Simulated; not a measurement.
# Ti2Ge2O6, PBEsol with on-site exact exchange: a self-consistent calculation at fixed positions

Program: an electronic-structure code (development build), plane waves with its own PAW datasets. The cell is a known structure type with other elements put in, at an estimated volume. It was generated, and needn't be a real material.

## Input

Lengths are in Å, energies in eV and positions fractional. Keys for the starting density, mixing and convergence are left out.

```yaml
crystal:
  lattice:
    - [2.44406495, 4.23324351, 0.0]
    - [-2.44406495, 4.23324351, 0.0]
    - [-2.44406495, 1.41107784, 4.53519452]
  symmetry: { detect: false, time_reversal: true }
  atoms:
    - { symbol: Ti, position: [0.359, 0.282, 0.077], spin: 1.0 }
    - { symbol: Ti, position: [0.641, 0.718, 0.923], spin: 1.0 }
    - { symbol: Ge, position: [0.15363, 0.69274, 0.46089] }
    - { symbol: Ge, position: [0.84637, 0.30726, 0.53911] }
    - { symbol: O, position: [0.5606, 0.2231, 0.7308] }
    - { symbol: O, position: [0.2163, 0.8298, 0.7308] }
    - { symbol: O, position: [0.9539, 0.4855, 0.7308] }
    - { symbol: O, position: [0.4394, 0.7769, 0.2692] }
    - { symbol: O, position: [0.7837, 0.1702, 0.2692] }
    - { symbol: O, position: [0.0461, 0.5145, 0.2692] }
kpoints:
  mp_grid: { grid: [5, 5, 4], shift: [0.0, 0.0, 0.0] }
magnetization:
  spin_polarized: true
scf:
  occupations: { method: tetrahedron }
  lower_state_search: standard
hamiltonian:
  pseudopotentials: { kind: paw }
  xc: pbesol
  hubbard:
    projectors: all-electron-ortho-atomic
    sites: [{ species: Ti, l: d, exx: { coeff: 0.12 } }]
basis:
  ecutwfc: 420
```

## Result

- Free energy: -16819.8696 eV per cell, -1681.9870 eV per atom (its zero depends on the PAW datasets)
- Valence electrons: 88
- k-points at the start of the run: 51
- Spin: collinear
- Total spin moment of the cell: about 0.0 μB

Electrons near each atom are the smooth valence density's integral over a sphere (radii in Å: Ti 1.40, Ge 1.40, O 0.95). The spheres may overlap, only waves up to 11 Å⁻¹ are summed, and the values aren't ionic charges. The spin moments are the program's own, from other spheres that don't overlap.

| Atom | Electrons | Spin moment, μB |
|---|---|---|
| Ti 1 | 11.61 | 0.93 |
| Ti 2 | 11.61 | -0.93 |
| Ge 3 | 14.87 | 0.00 |
| Ge 4 | 14.87 | 0.00 |
| O 5 | 5.85 | 0.00 |
| O 6 | 5.85 | 0.00 |
| O 7 | 5.85 | 0.00 |
| O 8 | 5.85 | 0.00 |
| O 9 | 5.85 | 0.00 |
| O 10 | 5.85 | 0.00 |

Long-wave Fourier components of the smooth valence density, as its integral over the cell times exp(-iG·r), in electrons:

| h k l | d, Å | Re | Im |
|---|---|---|---|
| 0 0 1 | 4.535 | -9.30 | 0.00 |
| 1 1 0 | 4.042 | 3.70 | 0.00 |
| 0 1 1 | 4.042 | 3.70 | 0.00 |
| 1 0 0 | 4.042 | 3.70 | 0.00 |
| 0 1 0 | 3.594 | -14.1 | 0.00 |
| 1 0 -1 | 3.594 | -14.1 | 0.00 |
| 1 1 1 | 3.594 | -14.1 | 0.00 |
| 1 1 -1 | 2.651 | -23.3 | 0.00 |
| 0 1 2 | 2.651 | -23.3 | 0.00 |
| 1 0 1 | 2.651 | -23.3 | 0.00 |
| 1 -1 -1 | 2.444 | 18.2 | 0.00 |
| 1 2 1 | 2.444 | 18.2 | 0.00 |
| 2 1 0 | 2.444 | 18.2 | 0.00 |
| 0 1 -1 | 2.289 | 3.98 | 0.00 |

This state isn't known to be the ground state.
